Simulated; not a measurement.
# Rb3Br6Al, BLYP: a self-consistent calculation at fixed positions

Program: an electronic-structure code (development build), plane waves with its own PAW datasets. The cell is a known structure type with other elements put in, then strained and with its atoms displaced. It was generated, and needn't be a real material.

## Input

Lengths are in Å, energies in eV and positions fractional. Keys for the starting density, mixing and convergence are left out.

```yaml
crystal:
  lattice:
    - [0.015485, 5.510186, 5.497327]
    - [5.644631, 0.064575, 5.448236]
    - [5.604165, 5.420629, 0.105041]
  atoms:
    - { symbol: Rb, position: [0.248995, 0.243992, 0.245786] }
    - { symbol: Rb, position: [0.74664, 0.751083, 0.754382] }
    - { symbol: Rb, position: [0.506981, 0.508936, 0.498327] }
    - { symbol: Br, position: [0.254199, 0.759294, 0.753773] }
    - { symbol: Br, position: [0.766228, 0.223799, 0.775894] }
    - { symbol: Br, position: [0.79188, 0.204409, 0.234757] }
    - { symbol: Br, position: [0.240392, 0.756746, 0.249492] }
    - { symbol: Br, position: [0.771317, 0.787367, 0.218846] }
    - { symbol: Br, position: [0.24081, 0.215922, 0.785526] }
    - { symbol: Al, position: [0.001101, 0.993745, 0.998319] }
kpoints:
  mp_grid: { grid: [3, 3, 3], shift: [0.5, 0.0, 0.5] }
magnetization:
  spin_polarized: false
scf:
  occupations: { method: fermi_dirac }
  lower_state_search: "off"
hamiltonian:
  pseudopotentials: { kind: paw }
  xc: blyp
basis:
  ecutwfc: 420
```

## Result

- Free energy: -27162.2338 eV per cell, -2716.2234 eV per atom (its zero depends on the PAW datasets)
- Energy extrapolated to zero smearing: -27162.2338 eV per cell
- Valence electrons: 72
- k-points at the start of the run: 14
- Spin: not polarised

Electrons near each atom are the smooth valence density's integral over a sphere (radii in Å: Rb 1.40, Br 1.40, Al 1.40). The spheres may overlap, only waves up to 11 Å⁻¹ are summed, and the values aren't ionic charges.

| Atom | Electrons |
|---|---|
| Rb 1 | 7.42 |
| Rb 2 | 7.42 |
| Rb 3 | 7.61 |
| Br 4 | 6.13 |
| Br 5 | 6.17 |
| Br 6 | 6.15 |
| Br 7 | 6.15 |
| Br 8 | 6.20 |
| Br 9 | 6.14 |
| Al 10 | 2.06 |

Long-wave Fourier components of the smooth valence density, as its integral over the cell times exp(-iG·r), in electrons:

| h k l | d, Å | Re | Im |
|---|---|---|---|
| 1 1 1 | 6.410 | -2.61 | 0.55 |
| 1 0 0 | 6.386 | -2.03 | -0.01 |
| 0 1 0 | 6.305 | 0.75 | 0.76 |
| 0 0 1 | 6.245 | -0.91 | -0.15 |
| 0 1 1 | 5.616 | 6.38 | -2.52 |
| 1 0 1 | 5.431 | 5.83 | -1.06 |
| 1 1 0 | 5.418 | 6.38 | -0.41 |
| 1 2 1 | 3.920 | 9.59 | -0.46 |
| 1 -1 0 | 3.914 | 9.48 | 2.56 |
| 1 1 2 | 3.895 | 8.88 | -0.05 |
| 2 1 1 | 3.892 | 8.90 | -0.04 |
| 1 0 -1 | 3.880 | 9.37 | 2.03 |
| 0 1 -1 | 3.783 | 9.49 | -0.69 |
| 1 2 2 | 3.379 | -4.46 | 0.27 |

This state isn't known to be the ground state.
